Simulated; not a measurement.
# SmO6C3H3, PBE: a self-consistent calculation at fixed positions

Program: an electronic-structure code (development build), plane waves with its own PAW datasets. The cell is a slab in vacuum. It was generated, and needn't be a real material.

## Input

Lengths are in Å, energies in eV and positions fractional. Keys for the starting density, mixing and convergence are left out.

```yaml
crystal:
  lattice:
    - [6.2477, 0.0, 0.0]
    - [2.619643, 5.485335, 0.0]
    - [0.0, 0.0, 13.738871]
  atoms:
    - { symbol: Sm, position: [0.782066, 0.232566, 0.194675] }
    - { symbol: O, position: [0.156089, 0.2499, 0.231567] }
    - { symbol: O, position: [0.466827, 0.528667, 0.118369] }
    - { symbol: O, position: [0.768602, 0.862437, 0.226794] }
    - { symbol: O, position: [0.701955, 0.058987, 0.04052] }
    - { symbol: O, position: [0.142745, 0.856723, 0.112604] }
    - { symbol: O, position: [0.968274, 0.294914, 0.040891] }
    - { symbol: C, position: [0.515305, 0.051778, 0.035018] }
    - { symbol: C, position: [0.298729, 0.717673, 0.151205] }
    - { symbol: C, position: [0.973229, 0.49885, 0.031871] }
    - { symbol: H, position: [0.392074, 0.123129, 0.092251] }
    - { symbol: H, position: [0.272554, 0.742281, 0.232603] }
    - { symbol: H, position: [0.896788, 0.627203, 0.095184] }
kpoints:
  mp_grid: { grid: [3, 4, 1], shift: [0.5, 0.0, 0.0] }
magnetization:
  spin_polarized: false
scf:
  occupations: { method: fermi_dirac }
  lower_state_search: "off"
hamiltonian:
  pseudopotentials: { kind: paw }
  xc: pbe
basis:
  ecutwfc: 420
```

## Result

- Free energy: -12434.0683 eV per cell, -956.4668 eV per atom (its zero depends on the PAW datasets)
- Energy extrapolated to zero smearing: -12433.6673 eV per cell
- Valence electrons: 67
- k-points at the start of the run: 7
- Spin: not polarised

Electrons near each atom are the smooth valence density's integral over a sphere (radii in Å: Sm 1.40, O 0.95, C 1.06, H 0.66). The spheres may overlap, only waves up to 11 Å⁻¹ are summed, and the values aren't ionic charges.

| Atom | Electrons |
|---|---|
| Sm 1 | 13.60 |
| O 2 | 5.31 |
| O 3 | 5.99 |
| O 4 | 5.34 |
| O 5 | 5.92 |
| O 6 | 6.19 |
| O 7 | 5.81 |
| C 8 | 4.80 |
| C 9 | 6.28 |
| C 10 | 4.41 |
| H 11 | 0.86 |
| H 12 | 0.84 |
| H 13 | 0.78 |

Long-wave Fourier components of the smooth valence density, as its integral over the cell times exp(-iG·r), in electrons:

| h k l | d, Å | Re | Im |
|---|---|---|---|
| 0 0 1 | 13.739 | 38.6 | -43.8 |
| 0 0 2 | 6.869 | -5.42 | -36.5 |
| 1 0 0 | 5.638 | 7.15 | 10.9 |
| 0 1 0 | 5.485 | 5.83 | -12.6 |
| 1 0 1 | 5.216 | 10.1 | 0.58 |
| 1 0 -1 | 5.216 | -4.08 | 9.96 |
| 1 1 0 | 5.211 | 11.1 | 0.58 |
| 0 1 1 | 5.094 | -5.48 | -10.0 |
| 0 1 -1 | 5.094 | 10.4 | -2.38 |
| 1 1 1 | 4.872 | 6.08 | -10.6 |
| 1 1 -1 | 4.872 | 6.12 | 11.9 |
| 0 0 3 | 4.580 | -11.3 | -5.15 |
| 1 0 2 | 4.358 | 1.38 | -3.68 |
| 1 0 -2 | 4.358 | -4.70 | -1.31 |

This state isn't known to be the ground state.
